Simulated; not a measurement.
# Ta, a composed functional: a self-consistent calculation at fixed positions

Program: an electronic-structure code (development build), plane waves with its own PAW datasets. The cell matches entry 1534932 of the Crystallography Open Database, at 0.961 times its volume per atom.

## Input

Lengths are in Å, energies in eV and positions fractional. Keys for the starting density, mixing and convergence are left out.

```yaml
crystal:
  lattice:
    - [0.0, 2.08190617, 2.08190617]
    - [2.08190617, 0.0, 2.08190617]
    - [2.08190617, 2.08190617, 0.0]
  atoms:
    - { symbol: Ta, position: [0.0, 0.0, 0.0] }
kpoints:
  mp_grid: { grid: [7, 7, 7], shift: [0.0, 0.0, 0.0] }
magnetization:
  spin_polarized: false
scf:
  occupations: { method: cold, width: 0.2203 }
  lower_state_search: "off"
hamiltonian:
  pseudopotentials: { kind: paw }
  xc: { exchange: { b88: 0.17, slater: 0.83 }, correlation: pbe }
basis:
  ecutwfc: 420
```

## Result

- Free energy: -9660.6091 eV per cell, -9660.6091 eV per atom (its zero depends on the PAW datasets)
- Energy extrapolated to zero smearing: -9660.6092 eV per cell
- Valence electrons: 13
- k-points at the start of the run: 20
- Spin: not polarised

Electrons near each atom are the smooth valence density's integral over a sphere (radii in Å: Ta 1.40). The spheres may overlap, only waves up to 11 Å⁻¹ are summed, and the values aren't ionic charges.

| Atom | Electrons |
|---|---|
| Ta 1 | 11.35 |

Long-wave Fourier components of the smooth valence density, as its integral over the cell times exp(-iG·r), in electrons:

| h k l | d, Å | Re | Im |
|---|---|---|---|
| 0 0 1 | 2.404 | 4.78 | 0.00 |
| 0 1 0 | 2.404 | 4.78 | 0.00 |
| 1 0 0 | 2.404 | 4.78 | 0.00 |
| 1 1 1 | 2.404 | 4.78 | 0.00 |
| 0 1 1 | 2.082 | 3.68 | 0.00 |
| 1 0 1 | 2.082 | 3.68 | 0.00 |
| 1 1 0 | 2.082 | 3.68 | 0.00 |
| 0 1 -1 | 1.472 | 1.52 | 0.00 |
| 1 0 -1 | 1.472 | 1.52 | 0.00 |
| 1 1 2 | 1.472 | 1.52 | 0.00 |
| 1 2 1 | 1.472 | 1.52 | 0.00 |
| 1 -1 0 | 1.472 | 1.52 | 0.00 |
| 2 1 1 | 1.472 | 1.52 | 0.00 |
| 0 1 2 | 1.255 | 0.60 | 0.00 |

This state isn't known to be the ground state.
